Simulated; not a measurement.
# Zr11B22, r2SCAN: a self-consistent calculation at fixed positions

Program: an electronic-structure code (development build), plane waves with its own PAW datasets. The cell is a slab in vacuum. It was generated, and needn't be a real material.

## Input

Lengths are in Å, energies in eV and positions fractional. Keys for the starting density, mixing and convergence are left out.

```yaml
crystal:
  lattice:
    - [3.491122, 0.0, 0.0]
    - [-0.097049, 3.227106, 0.0]
    - [0.0, 0.0, 46.38596767]
  atoms:
    - { symbol: Zr, position: [0.96772, 0.215406, 0.20231287] }
    - { symbol: Zr, position: [0.039046, 0.693805, 0.26270619] }
    - { symbol: Zr, position: [0.01095, 0.099498, 0.32212266] }
    - { symbol: Zr, position: [0.028143, 0.570806, 0.37350085] }
    - { symbol: Zr, position: [0.978985, 0.063248, 0.43708317] }
    - { symbol: Zr, position: [0.01009, 0.447853, 0.49917631] }
    - { symbol: Zr, position: [0.01848, 0.99011, 0.56348068] }
    - { symbol: Zr, position: [0.991405, 0.419125, 0.61714186] }
    - { symbol: Zr, position: [0.008892, 0.843071, 0.67575809] }
    - { symbol: Zr, position: [0.979272, 0.322771, 0.73703995] }
    - { symbol: Zr, position: [0.004162, 0.769225, 0.79606182] }
    - { symbol: B, position: [0.53784, 0.722367, 0.22130708] }
    - { symbol: B, position: [0.535287, 0.163497, 0.27982489] }
    - { symbol: B, position: [0.540119, 0.634845, 0.33898841] }
    - { symbol: B, position: [0.557315, 0.066784, 0.40172634] }
    - { symbol: B, position: [0.522161, 0.556809, 0.45964719] }
    - { symbol: B, position: [0.517259, 0.982363, 0.51973053] }
    - { symbol: B, position: [0.503679, 0.46392, 0.57918563] }
    - { symbol: B, position: [0.527108, 0.846655, 0.63515923] }
    - { symbol: B, position: [0.478839, 0.329181, 0.69840121] }
    - { symbol: B, position: [0.556374, 0.832779, 0.75553102] }
    - { symbol: B, position: [0.517171, 0.315426, 0.81675493] }
    - { symbol: B, position: [0.507381, 0.723172, 0.18324507] }
    - { symbol: B, position: [0.489991, 0.197199, 0.24304511] }
    - { symbol: B, position: [0.508635, 0.631641, 0.29932224] }
    - { symbol: B, position: [0.523215, 0.113655, 0.36061146] }
    - { symbol: B, position: [0.533448, 0.580965, 0.42081621] }
    - { symbol: B, position: [0.486536, 0.978035, 0.47918501] }
    - { symbol: B, position: [0.522113, 0.452595, 0.53965559] }
    - { symbol: B, position: [0.497045, 0.913113, 0.59846958] }
    - { symbol: B, position: [0.492268, 0.398299, 0.66077888] }
    - { symbol: B, position: [0.5016, 0.805158, 0.71622634] }
    - { symbol: B, position: [0.533422, 0.280116, 0.77458318] }
kpoints:
  mp_grid: { grid: [5, 6, 1], shift: [0.5, 0.0, 0.0] }
magnetization:
  spin_polarized: false
scf:
  occupations: { method: fermi_dirac }
  lower_state_search: "off"
hamiltonian:
  pseudopotentials: { kind: paw }
  xc: r2scan
efield:
  axis: 3
  dipole_correction: true
basis:
  ecutwfc: 500
```

## Result

- Free energy: -49612.0438 eV per cell, -1503.3953 eV per atom (its zero depends on the PAW datasets)
- Energy extrapolated to zero smearing: -49611.9753 eV per cell
- Valence electrons: 198
- k-points at the start of the run: 16
- Spin: not polarised

Electrons near each atom are the smooth valence density's integral over a sphere (radii in Å: Zr 1.40, B 1.15). The spheres may overlap, only waves up to 11 Å⁻¹ are summed, and the values aren't ionic charges.

| Atom | Electrons |
|---|---|
| Zr 1 | 10.21 |
| Zr 2 | 10.40 |
| Zr 3 | 10.44 |
| Zr 4 | 10.43 |
| Zr 5 | 10.41 |
| Zr 6 | 10.28 |
| Zr 7 | 10.41 |
| Zr 8 | 10.46 |
| Zr 9 | 10.36 |
| Zr 10 | 10.42 |
| Zr 11 | 10.16 |
| B 12 | 3.19 |
| B 13 | 3.31 |
| B 14 | 3.30 |
| B 15 | 3.16 |
| B 16 | 3.26 |
| B 17 | 3.11 |
| B 18 | 3.34 |
| B 19 | 3.19 |
| B 20 | 3.28 |
| B 21 | 3.29 |
| B 22 | 2.48 |
| B 23 | 2.64 |
| B 24 | 3.23 |
| B 25 | 3.21 |
| B 26 | 3.23 |
| B 27 | 3.22 |
| B 28 | 3.21 |
| B 29 | 3.13 |
| B 30 | 3.43 |
| B 31 | 3.15 |
| B 32 | 3.23 |
| B 33 | 3.20 |

Long-wave Fourier components of the smooth valence density, as its integral over the cell times exp(-iG·r), in electrons:

| h k l | d, Å | Re | Im |
|---|---|---|---|
| 0 0 1 | 46.386 | -85.2 | -0.66 |
| 0 0 2 | 23.193 | -41.1 | -0.68 |
| 0 0 3 | 15.462 | 6.82 | 1.65 |
| 0 0 4 | 11.597 | 20.0 | -1.96 |
| 0 0 5 | 9.277 | 15.3 | 1.94 |
| 0 0 6 | 7.731 | -4.23 | 0.78 |
| 0 0 7 | 6.627 | -13.7 | -4.19 |
| 0 0 8 | 5.798 | -7.73 | 4.32 |
| 0 0 9 | 5.154 | 5.16 | -3.42 |
| 0 0 10 | 4.639 | 8.59 | 2.50 |
| 0 0 11 | 4.217 | 4.97 | 1.68 |
| 0 0 12 | 3.865 | 0.01 | -5.86 |
| 0 0 13 | 3.568 | -18.6 | 4.50 |
| 1 0 0 | 3.490 | 39.3 | 2.69 |

This state isn't known to be the ground state.
